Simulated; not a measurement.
# Li2O4Ti2, r2SCAN: a self-consistent calculation at fixed positions

Program: an electronic-structure code (development build), plane waves with its own PAW datasets. The cell is a known structure type with other elements put in, at an estimated volume. It was generated, and needn't be a real material.

## Input

Lengths are in Å, energies in eV and positions fractional. Keys for the starting density, mixing and convergence are left out.

```yaml
crystal:
  lattice:
    - [0.0, 2.61529422, 0.0]
    - [6.04580851, -2.61529321, 0.0]
    - [-0.05119431, 1.30764661, -4.99162909]
  atoms:
    - { symbol: Li, position: [0.5, 0.25, 0.5] }
    - { symbol: Li, position: [0.5, 0.75, 0.5] }
    - { symbol: O, position: [0.3334, 0.44475, 0.2227] }
    - { symbol: O, position: [0.3334, 0.94475, 0.2227] }
    - { symbol: O, position: [0.6666, 0.05525, 0.7773] }
    - { symbol: O, position: [0.6666, 0.55525, 0.7773] }
    - { symbol: Ti, position: [0.0, 0.0, 0.0], spin: 1.0 }
    - { symbol: Ti, position: [0.0, 0.5, 0.0], spin: -1.0 }
kpoints:
  mp_grid: { grid: [8, 3, 4], shift: [0.0, 0.5, 0.5] }
magnetization:
  spin_polarized: true
scf:
  occupations: { method: fermi_dirac, width: 0.0905 }
hamiltonian:
  pseudopotentials: { kind: paw }
  xc: r2scan
basis:
  ecutwfc: 500
```

## Result

- Free energy: -7699.3760 eV per cell, -962.4220 eV per atom (its zero depends on the PAW datasets)
- Energy extrapolated to zero smearing: -7699.3600 eV per cell
- Valence electrons: 54
- k-points at the start of the run: 48
- Spin: collinear
- Total spin moment of the cell: about 0.0 μB

Electrons near each atom are the smooth valence density's integral over a sphere (radii in Å: Li 1.40, O 0.95, Ti 1.40). The spheres may overlap, only waves up to 11 Å⁻¹ are summed, and the values aren't ionic charges. The spin moments are the program's own, from other spheres that don't overlap.

| Atom | Electrons | Spin moment, μB |
|---|---|---|
| Li 1 | 2.85 | 0.00 |
| Li 2 | 2.85 | 0.00 |
| O 3 | 5.95 | 0.01 |
| O 4 | 5.95 | -0.01 |
| O 5 | 5.95 | -0.01 |
| O 6 | 5.95 | 0.01 |
| Ti 7 | 13.55 | 0.14 |
| Ti 8 | 13.55 | -0.14 |

Long-wave Fourier components of the smooth valence density, as the integral over the cell of the density times exp(-iG·r), in electrons:

| h k l | d, Å | Re | Im |
|---|---|---|---|
| 0 0 1 | 4.992 | 18.4 | 0.00 |
| 0 2 0 | 3.023 | 25.0 | 0.00 |
| 0 2 -1 | 2.597 | 7.96 | 0.00 |
| 0 2 1 | 2.574 | 28.6 | 0.00 |
| 0 0 2 | 2.496 | 0.92 | 0.00 |
| 1 0 0 | 2.336 | 0.83 | 0.00 |
| 1 -2 1 | 2.336 | 0.83 | 0.00 |
| 1 0 1 | 2.332 | 0.97 | 0.00 |
| 1 -2 0 | 2.332 | 0.97 | 0.00 |
| 1 0 -1 | 1.950 | 21.4 | 0.00 |
| 1 -2 2 | 1.950 | 21.4 | 0.00 |
| 1 0 2 | 1.943 | 8.47 | 0.00 |
| 1 -2 -1 | 1.943 | 8.47 | 0.00 |
| 0 2 -2 | 1.934 | -4.69 | 0.00 |

This state isn't known to be the ground state.
